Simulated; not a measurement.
# Ho2Ir4, PBE with spin-orbit coupling: a self-consistent calculation at fixed positions

Program: an electronic-structure code (development build), plane waves with its own PAW datasets. The cell is a known structure type with other elements put in, at an estimated volume. It was generated, and needn't be a real material.

## Input

Lengths are in Å, energies in eV and positions fractional. Keys for the starting density, mixing and convergence are left out.

```yaml
crystal:
  lattice:
    - [0.0, 3.707763, 3.707763]
    - [3.707763, 0.0, 3.707763]
    - [3.707763, 3.707763, 0.0]
  atoms:
    - { symbol: Ho, position: [0.0, 0.0, 0.0], spin: 4, spin_axis: [-0.80833, 0.57742, -0.11486] }
    - { symbol: Ho, position: [0.25, 0.25, 0.25], spin: 4, spin_axis: [-0.80833, 0.57742, -0.11486] }
    - { symbol: Ir, position: [0.625, 0.625, 0.625], spin: 1, spin_axis: [-0.80833, 0.57742, -0.11486] }
    - { symbol: Ir, position: [0.125, 0.625, 0.625], spin: 1, spin_axis: [-0.80833, 0.57742, -0.11486] }
    - { symbol: Ir, position: [0.625, 0.625, 0.125], spin: 1, spin_axis: [-0.80833, 0.57742, -0.11486] }
    - { symbol: Ir, position: [0.625, 0.125, 0.625], spin: 1, spin_axis: [-0.80833, 0.57742, -0.11486] }
kpoints:
  mp_grid: { grid: [4, 4, 4], shift: [0.0, 0.0, 0.0] }
magnetization:
  noncollinear: true
  spin_orbit: true
scf:
  occupations: { method: gaussian, width: 0.0992 }
hamiltonian:
  pseudopotentials: { kind: paw_fr }
  xc: pbe
basis:
  ecutwfc: 420
```

## Result

- Free energy: -70537.7289 eV per cell, -11756.2882 eV per atom (its zero depends on the PAW datasets)
- Energy extrapolated to zero smearing: -70537.7067 eV per cell
- Valence electrons: 110
- k-points at the start of the run: 36
- Spin: spinor wavefunctions
- Total spin moment of the cell: about (-5.1, 5.0, 0.0) μB

Electrons near each atom are the smooth valence density's integral over a sphere (radii in Å: Ho 1.40, Ir 1.40). The spheres may overlap, only waves up to 11 Å⁻¹ are summed, and the values aren't ionic charges. The spin moments are the program's own, under a smooth weight round each atom that overlaps its neighbours', so an atom can show some of a neighbour's spin and they needn't add up to the total.

| Atom | Electrons | Spin moment (x, y, z), μB |
|---|---|---|
| Ho 1 | 19.02 | -2.41, 2.39, 0.00 |
| Ho 2 | 19.02 | -2.41, 2.39, 0.00 |
| Ir 3 | 16.27 | -0.01, 0.01, 0.00 |
| Ir 4 | 16.27 | -0.01, 0.01, 0.00 |
| Ir 5 | 16.27 | -0.01, 0.01, 0.00 |
| Ir 6 | 16.27 | -0.01, 0.01, 0.00 |

Long-wave Fourier components of the smooth valence density, as its integral over the cell times exp(-iG·r), in electrons:

| h k l | d, Å | Re | Im |
|---|---|---|---|
| 0 1 0 | 4.281 | -1.82 | 1.82 |
| 1 0 0 | 4.281 | -1.82 | 1.82 |
| 0 0 1 | 4.281 | -1.82 | 1.82 |
| 1 1 1 | 4.281 | -1.82 | -1.82 |
| 1 2 1 | 2.622 | 24.2 | 0.00 |
| 1 -1 0 | 2.622 | 24.2 | 0.00 |
| 2 1 1 | 2.622 | 24.2 | 0.00 |
| 0 1 -1 | 2.622 | 24.2 | 0.00 |
| 1 0 -1 | 2.622 | 24.2 | 0.00 |
| 1 1 2 | 2.622 | 24.2 | 0.00 |
| 0 2 1 | 2.236 | 20.2 | 20.2 |
| 1 2 0 | 2.236 | 20.2 | 20.2 |
| 1 -1 1 | 2.236 | 20.2 | -20.2 |
| 1 -1 -1 | 2.236 | 20.2 | 20.2 |

This state isn't known to be the ground state. An open f shell has many self-consistent states, and a run often ends in a higher one.
